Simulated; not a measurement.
# Sm2Cs2Se6Co2, PBE: a self-consistent calculation at fixed positions

Program: an electronic-structure code (development build), plane waves with its own PAW datasets. The cell is a known structure type with other elements put in, then strained and with its atoms displaced. It was generated, and needn't be a real material.

## Input

Lengths are in Å, energies in eV and positions fractional. Keys for the starting density, mixing and convergence are left out.

```yaml
crystal:
  lattice:
    - [4.181793, -0.005868, 0.017903]
    - [2.101918, -7.824587, 0.015229]
    - [-0.047396, 0.008848, -11.015594]
  atoms:
    - { symbol: Sm, position: [0.988313, 0.006899, 0.001574] }
    - { symbol: Sm, position: [0.063859, 0.999599, 0.494216] }
    - { symbol: Cs, position: [0.726226, 0.533725, 0.733136] }
    - { symbol: Cs, position: [0.258343, 0.488608, 0.237098] }
    - { symbol: Se, position: [0.378091, 0.219835, 0.943164] }
    - { symbol: Se, position: [0.627363, 0.757853, 0.437654] }
    - { symbol: Se, position: [0.628778, 0.754054, 0.046334] }
    - { symbol: Se, position: [0.409337, 0.216346, 0.558987] }
    - { symbol: Se, position: [0.080238, 0.908453, 0.750788] }
    - { symbol: Se, position: [0.972931, 0.124902, 0.25871] }
    - { symbol: Co, position: [0.472608, 0.078108, 0.753239] }
    - { symbol: Co, position: [0.548443, 0.894695, 0.248632] }
kpoints:
  mp_grid: { grid: [5, 3, 2], shift: [0.0, 0.5, 0.5] }
magnetization:
  spin_polarized: false
scf:
  occupations: { method: fermi_dirac }
  lower_state_search: "off"
hamiltonian:
  pseudopotentials: { kind: paw }
  xc: pbe
basis:
  ecutwfc: 420
```

## Result

- Free energy: -70900.9854 eV per cell, -5908.4155 eV per atom (its zero depends on the PAW datasets)
- Energy extrapolated to zero smearing: -70900.1723 eV per cell
- Valence electrons: 180
- k-points at the start of the run: 15
- Spin: not polarised

Electrons near each atom are the smooth valence density's integral over a sphere (radii in Å: Sm 1.40, Cs 1.40, Se 1.40, Co 1.39). The spheres may overlap, only waves up to 11 Å⁻¹ are summed, and the values aren't ionic charges.

| Atom | Electrons |
|---|---|
| Sm 1 | 13.71 |
| Sm 2 | 13.79 |
| Cs 3 | 6.70 |
| Cs 4 | 6.71 |
| Se 5 | 15.14 |
| Se 6 | 15.11 |
| Se 7 | 15.03 |
| Se 8 | 15.13 |
| Se 9 | 15.08 |
| Se 10 | 14.98 |
| Co 11 | 16.56 |
| Co 12 | 16.33 |

Long-wave Fourier components of the smooth valence density, as the integral over the cell of the density times exp(-iG·r), in electrons:

| h k l | d, Å | Re | Im |
|---|---|---|---|
| 0 0 1 | 11.015 | 0.12 | -0.08 |
| 0 1 0 | 7.822 | 71.2 | 0.91 |
| 0 1 -1 | 6.382 | -17.5 | -4.50 |
| 0 1 1 | 6.373 | 16.4 | 4.75 |
| 0 0 2 | 5.508 | -2.38 | 2.35 |
| 0 1 -2 | 4.507 | -5.98 | -4.17 |
| 0 1 2 | 4.500 | -7.49 | 3.99 |
| 1 1 0 | 4.043 | -21.6 | -11.5 |
| 1 0 0 | 4.037 | -21.5 | -3.07 |
| 0 2 0 | 3.911 | -2.02 | -9.23 |
| 1 1 -1 | 3.806 | 18.3 | 2.89 |
| 1 0 -1 | 3.800 | -16.2 | 6.31 |
| 1 1 1 | 3.784 | -21.5 | 4.68 |
| 1 0 1 | 3.781 | 18.2 | -1.34 |

This state isn't known to be the ground state. Spin polarisation was switched off, and a magnetic state may lie much lower.
